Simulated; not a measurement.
# Ag4P7Sb, PBEsol: a self-consistent calculation at fixed positions

Program: an electronic-structure code (development build), plane waves with its own PAW datasets. The cell is a crystal's, with a point defect. It was generated, and needn't be a real material.

## Input

Lengths are in Å, energies in eV and positions fractional. Keys for the starting density, mixing and convergence are left out.

```yaml
crystal:
  lattice:
    - [6.317804, -0.032743, 0.023393]
    - [-0.026644, 5.143545, 0.026972]
    - [3.184065, 0.021811, 7.28628]
  atoms:
    - { symbol: Ag, position: [0.722561, 0.47396, 0.409535] }
    - { symbol: Ag, position: [0.760713, 0.975262, 0.110742] }
    - { symbol: Ag, position: [0.275097, 0.547358, 0.585762] }
    - { symbol: Ag, position: [0.235789, 0.037974, 0.889544] }
    - { symbol: P, position: [0.575592, 0.772688, 0.696306] }
    - { symbol: P, position: [0.912854, 0.262036, 0.800105] }
    - { symbol: P, position: [0.42472, 0.255227, 0.311902] }
    - { symbol: Sb, position: [0.066955, 0.726682, 0.20003] }
    - { symbol: P, position: [0.811734, 0.08435, 0.587774] }
    - { symbol: P, position: [0.656019, 0.605349, 0.916318] }
    - { symbol: P, position: [0.160761, 0.933762, 0.416658] }
    - { symbol: P, position: [0.340633, 0.41239, 0.081029] }
kpoints:
  mp_grid: { grid: [3, 4, 3], shift: [0.0, 0.5, 0.0] }
magnetization:
  spin_polarized: false
scf:
  occupations: { method: gaussian, width: 0.0584 }
  lower_state_search: "off"
hamiltonian:
  pseudopotentials: { kind: paw }
  xc: pbesol
basis:
  ecutwfc: 420
```

## Result

- Free energy: -41675.8884 eV per cell, -3472.9907 eV per atom (its zero depends on the PAW datasets)
- Energy extrapolated to zero smearing: -41675.8884 eV per cell
- Valence electrons: 126
- k-points at the start of the run: 18
- Spin: not polarised

Electrons near each atom are the smooth valence density's integral over a sphere (radii in Å: Ag 1.40, P 1.39, Sb 1.40). The spheres may overlap, only waves up to 11 Å⁻¹ are summed, and the values aren't ionic charges.

| Atom | Electrons |
|---|---|
| Ag 1 | 18.26 |
| Ag 2 | 18.11 |
| Ag 3 | 18.12 |
| Ag 4 | 18.10 |
| P 5 | 4.89 |
| P 6 | 4.56 |
| P 7 | 4.72 |
| Sb 8 | 13.59 |
| P 9 | 4.90 |
| P 10 | 4.82 |
| P 11 | 4.87 |
| P 12 | 4.95 |

Long-wave Fourier components of the smooth valence density, as its integral over the cell times exp(-iG·r), in electrons:

| h k l | d, Å | Re | Im |
|---|---|---|---|
| 0 0 1 | 7.274 | -0.33 | -9.03 |
| 1 0 1 | 5.810 | 29.6 | -8.75 |
| 1 0 0 | 5.779 | 4.50 | -2.96 |
| 0 1 0 | 5.143 | -0.88 | 9.28 |
| 0 1 1 | 4.221 | 46.6 | 2.67 |
| 0 1 -1 | 4.179 | 31.1 | -1.91 |
| 1 -1 0 | 3.869 | 5.80 | -5.99 |
| 1 -1 1 | 3.861 | -4.96 | 1.57 |
| 1 0 2 | 3.860 | -6.73 | -2.88 |
| 1 1 1 | 3.841 | 7.70 | 0.66 |
| 1 0 -1 | 3.833 | -15.0 | 6.16 |
| 1 1 0 | 3.816 | 13.2 | 7.60 |
| 0 0 2 | 3.637 | 8.80 | -4.04 |
| 2 0 1 | 3.159 | -3.77 | -6.43 |

This state isn't known to be the ground state.
